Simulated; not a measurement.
# AgTe3, PBE: a self-consistent calculation at fixed positions

Program: an electronic-structure code (development build), plane waves with its own PAW datasets. The cell is strained, with displaced atoms. It was generated, and needn't be a real material.

## Input

Lengths are in Å, energies in eV and positions fractional. Keys for the starting density, mixing and convergence are left out.

```yaml
crystal:
  lattice:
    - [4.431663, 2.551404, 1.804291]
    - [-4.457096, 2.587037, 1.816244]
    - [0.018143, -5.157762, 1.837719]
  atoms:
    - { symbol: Ag, position: [0.987439, 0.997154, 0.00238] }
    - { symbol: Te, position: [0.524251, 0.998245, 0.506347] }
    - { symbol: Te, position: [0.535533, 0.516376, 0.024799] }
    - { symbol: Te, position: [0.998913, 0.520871, 0.47954] }
kpoints:
  mp_grid: { grid: [4, 4, 4], shift: [0.0, 0.0, 0.5] }
magnetization:
  spin_polarized: false
scf:
  occupations: { method: fermi_dirac }
  lower_state_search: "off"
hamiltonian:
  pseudopotentials: { kind: paw }
  xc: pbe
basis:
  ecutwfc: 420
```

## Result

- Free energy: -28530.2130 eV per cell, -7132.5533 eV per atom (its zero depends on the PAW datasets)
- Energy extrapolated to zero smearing: -28530.1571 eV per cell
- Valence electrons: 67
- k-points at the start of the run: 32
- Spin: not polarised

Electrons near each atom are the smooth valence density's integral over a sphere (radii in Å: Ag 1.40, Te 1.40). The spheres may overlap, only waves up to 11 Å⁻¹ are summed, and the values aren't ionic charges.

| Atom | Electrons |
|---|---|
| Ag 1 | 17.86 |
| Te 2 | 13.96 |
| Te 3 | 13.97 |
| Te 4 | 13.96 |

Long-wave Fourier components of the smooth valence density, as the integral over the cell of the density times exp(-iG·r), in electrons:

| h k l | d, Å | Re | Im |
|---|---|---|---|
| 0 0 1 | 4.473 | 3.37 | -3.21 |
| 0 1 -1 | 4.472 | 3.02 | -3.89 |
| 0 1 0 | 4.457 | 3.63 | 3.25 |
| 1 -1 0 | 4.444 | 3.57 | -0.21 |
| 1 0 -1 | 4.441 | 3.44 | 2.38 |
| 1 0 0 | 4.436 | 3.80 | 5.86 |
| 1 -1 1 | 3.156 | 41.4 | -1.43 |
| 1 -1 -1 | 3.149 | 42.1 | 0.23 |
| 1 1 -1 | 3.143 | 41.5 | -3.58 |
| 0 1 -2 | 2.586 | 3.72 | 2.65 |
| 1 0 -2 | 2.577 | 2.74 | -0.92 |
| 1 -2 1 | 2.577 | 3.54 | -3.13 |
| 0 1 1 | 2.576 | 3.29 | 2.34 |
| 0 2 -1 | 2.576 | 3.63 | 2.77 |

This state isn't known to be the ground state.
